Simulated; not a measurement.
# TeHo2O2, r2SCAN: a self-consistent calculation at fixed positions

Program: an electronic-structure code (development build), plane waves with its own PAW datasets. The cell is a known structure type with other elements put in, at an estimated volume. It was generated, and needn't be a real material.

## Input

Lengths are in Å, energies in eV and positions fractional. Keys for the starting density, mixing and convergence are left out.

```yaml
crystal:
  lattice:
    - [0.0, 3.970034, 0.0]
    - [3.970034, 0.0, 0.0]
    - [1.985017, 1.985017, -6.292755]
  atoms:
    - { symbol: Te, position: [0.0, 0.0, 0.0] }
    - { symbol: Ho, position: [0.344, 0.344, 0.312] }
    - { symbol: Ho, position: [0.656, 0.656, 0.688] }
    - { symbol: O, position: [0.25, 0.75, 0.5] }
    - { symbol: O, position: [0.75, 0.25, 0.5] }
kpoints:
  mp_grid: { grid: [5, 5, 3], shift: [0.5, 0.5, 0.5] }
magnetization:
  spin_polarized: false
scf:
  occupations: { method: fermi_dirac }
  lower_state_search: standard
hamiltonian:
  pseudopotentials: { kind: paw }
  xc: r2scan
basis:
  ecutwfc: 500
```

## Result

- Free energy: -30797.1584 eV per cell, -6159.4317 eV per atom (its zero depends on the PAW datasets)
- Energy extrapolated to zero smearing: -30796.8154 eV per cell
- Valence electrons: 70
- k-points at the start of the run: 24
- Spin: not polarised

Electrons near each atom are the smooth valence density's integral over a sphere (radii in Å: Te 1.40, Ho 1.40, O 0.95). The spheres may overlap, only waves up to 11 Å⁻¹ are summed, and the values aren't ionic charges.

| Atom | Electrons |
|---|---|
| Te 1 | 14.18 |
| Ho 2 | 18.84 |
| Ho 3 | 18.84 |
| O 4 | 5.71 |
| O 5 | 5.71 |

Long-wave Fourier components of the smooth valence density, as its integral over the cell times exp(-iG·r), in electrons:

| h k l | d, Å | Re | Im |
|---|---|---|---|
| 0 0 1 | 6.293 | -11.6 | 0.00 |
| 0 1 0 | 3.786 | -5.89 | 0.00 |
| 0 1 1 | 3.786 | -5.86 | 0.00 |
| 1 0 0 | 3.786 | -5.89 | 0.00 |
| 1 0 1 | 3.786 | -5.86 | 0.00 |
| 0 0 2 | 3.146 | -0.60 | 0.00 |
| 0 1 2 | 2.884 | 34.8 | 0.00 |
| 0 1 -1 | 2.884 | 34.8 | 0.00 |
| 1 0 2 | 2.884 | 34.8 | 0.00 |
| 1 0 -1 | 2.884 | 34.8 | 0.00 |
| 1 1 1 | 2.807 | 25.8 | 0.00 |
| 1 -1 0 | 2.807 | 25.8 | 0.00 |
| 1 1 0 | 2.564 | 7.06 | 0.00 |
| 1 1 2 | 2.564 | 7.00 | 0.00 |

This state isn't known to be the ground state.
